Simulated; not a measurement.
# Se4HgIn2, r2SCANh: a self-consistent calculation at fixed positions

Program: an electronic-structure code (development build), plane waves with its own PAW datasets. The cell is strained, with displaced atoms. It was generated, and needn't be a real material.

## Input

Lengths are in Å, energies in eV and positions fractional. Keys for the starting density, mixing and convergence are left out.

```yaml
crystal:
  lattice:
    - [-0.018491, 5.82122, -0.020477]
    - [5.795203, -0.018491, 9.8e-05]
    - [2.888256, 2.922325, -5.95282]
  atoms:
    - { symbol: Se, position: [0.37895, 0.38608, 0.746744] }
    - { symbol: Se, position: [0.585832, 0.102068, 0.224626] }
    - { symbol: Se, position: [0.901142, 0.790131, 0.780575] }
    - { symbol: Se, position: [0.141708, 0.605562, 0.278813] }
    - { symbol: Hg, position: [0.014777, 0.025943, 0.999587] }
    - { symbol: In, position: [0.750331, 0.254259, 0.529498] }
    - { symbol: In, position: [0.444139, 0.516324, 0.052843] }
kpoints:
  mp_grid: { grid: [2, 2, 2], shift: [0, 0, 0] }
magnetization:
  spin_polarized: false
scf:
  occupations: { method: fermi_dirac }
hamiltonian:
  pseudopotentials: { kind: paw }
  xc: r2scanh
basis:
  ecutwfc: 500
```

## Result

The hybrid ran on the mesh above. Its free energy and density were then corrected to a 4×4×3 mesh, by adding the change that an r2SCAN run showed between the two meshes.

- Free energy: -46962.8165 eV per cell, -6708.9738 eV per atom (its zero depends on the PAW datasets)
- Valence electrons: 110
- k-points at the start of the run: 8
- Spin: not polarised

Electrons near each atom are the smooth valence density's integral over a sphere (radii in Å: Se 1.40, Hg 1.40, In 1.40). The spheres may overlap, only waves up to 11 Å⁻¹ are summed, and the values aren't ionic charges.

| Atom | Electrons |
|---|---|
| Se 1 | 15.17 |
| Se 2 | 15.05 |
| Se 3 | 14.95 |
| Se 4 | 15.47 |
| Hg 5 | 18.68 |
| In 6 | 11.38 |
| In 7 | 11.88 |

Long-wave Fourier components of the smooth valence density, as the integral over the cell of the density times exp(-iG·r), in electrons:

| h k l | d, Å | Re | Im |
|---|---|---|---|
| 0 0 1 | 5.942 | 19.2 | -1.35 |
| 1 0 1 | 5.242 | 1.33 | -2.76 |
| 1 0 0 | 5.213 | 4.98 | 0.12 |
| 0 1 0 | 5.209 | -0.85 | -7.44 |
| 0 1 1 | 5.209 | 9.99 | 4.37 |
| 1 -1 0 | 4.120 | 11.6 | -1.17 |
| 1 1 1 | 4.094 | 13.1 | 0.65 |
| 1 -1 1 | 3.394 | 40.1 | 42.0 |
| 1 1 2 | 3.379 | 31.3 | -53.3 |
| 1 -1 -1 | 3.378 | 20.9 | -37.1 |
| 1 1 0 | 3.364 | 21.6 | 43.4 |
| 1 0 2 | 3.286 | 13.0 | 22.7 |
| 0 1 -1 | 3.271 | 11.0 | 9.70 |
| 0 1 2 | 3.271 | 0.93 | -11.3 |

This state isn't known to be the ground state.
